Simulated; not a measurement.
# Si2Rh4Ce2, r2SCAN: a self-consistent calculation at fixed positions

Program: an electronic-structure code (development build), plane waves with its own PAW datasets. The cell matches entry 1533784 of the Crystallography Open Database, at 1.024 times its volume per atom.

## Input

Lengths are in Å, energies in eV and positions fractional. Keys for the starting density, mixing and convergence are left out.

```yaml
crystal:
  lattice:
    - [4.073165, 0.0, 0.0]
    - [2.036582, -8.934899, 0.0]
    - [0.0, 0.0, -4.099572]
  atoms:
    - { symbol: Si, position: [0.3203, 0.3594, 0.75] }
    - { symbol: Si, position: [0.6797, 0.6406, 0.25] }
    - { symbol: Rh, position: [0.75019, 0.49962, 0.75] }
    - { symbol: Rh, position: [0.24981, 0.50038, 0.25] }
    - { symbol: Ce, position: [0.09897, 0.80206, 0.75] }
    - { symbol: Ce, position: [0.90103, 0.19794, 0.25] }
    - { symbol: Rh, position: [0.45339, 0.09322, 0.75] }
    - { symbol: Rh, position: [0.54661, 0.90678, 0.25] }
kpoints:
  mp_grid: { grid: [5, 2, 5], shift: [0.0, 0.5, 0.5] }
magnetization:
  spin_polarized: false
scf:
  occupations: { method: fermi_dirac }
  lower_state_search: standard
hamiltonian:
  pseudopotentials: { kind: paw }
  xc: r2scan
basis:
  ecutwfc: 500
```

## Result

- Free energy: -40126.9815 eV per cell, -5015.8727 eV per atom (its zero depends on the PAW datasets)
- Energy extrapolated to zero smearing: -40126.7950 eV per cell
- Valence electrons: 100
- k-points at the start of the run: 15
- Spin: not polarised

Electrons near each atom are the smooth valence density's integral over a sphere (radii in Å: Si 1.40, Rh 1.40, Ce 1.40). The spheres may overlap, only waves up to 11 Å⁻¹ are summed, and the values aren't ionic charges.

| Atom | Electrons |
|---|---|
| Si 1 | 3.92 |
| Si 2 | 3.92 |
| Rh 3 | 16.56 |
| Rh 4 | 16.56 |
| Ce 5 | 9.26 |
| Ce 6 | 9.26 |
| Rh 7 | 16.43 |
| Rh 8 | 16.43 |

Long-wave Fourier components of the smooth valence density, as its integral over the cell times exp(-iG·r), in electrons:

| h k l | d, Å | Re | Im |
|---|---|---|---|
| 0 1 0 | 8.935 | -2.98 | 0.00 |
| 0 2 0 | 4.467 | 25.2 | 0.00 |
| 1 0 0 | 3.971 | -15.8 | 0.00 |
| 1 1 0 | 3.971 | -15.8 | 0.00 |
| 0 1 1 | 3.726 | 4.98 | 0.00 |
| 0 1 -1 | 3.726 | -4.98 | 0.00 |
| 1 2 0 | 3.362 | -15.4 | 0.00 |
| 1 -1 0 | 3.362 | -15.4 | 0.00 |
| 0 2 1 | 3.021 | 12.1 | 0.00 |
| 0 2 -1 | 3.021 | -12.1 | 0.00 |
| 0 3 0 | 2.978 | -31.0 | 0.00 |
| 1 0 1 | 2.852 | -8.14 | 0.00 |
| 1 0 -1 | 2.852 | 8.14 | 0.00 |
| 1 1 1 | 2.852 | 8.14 | 0.00 |

This state isn't known to be the ground state.
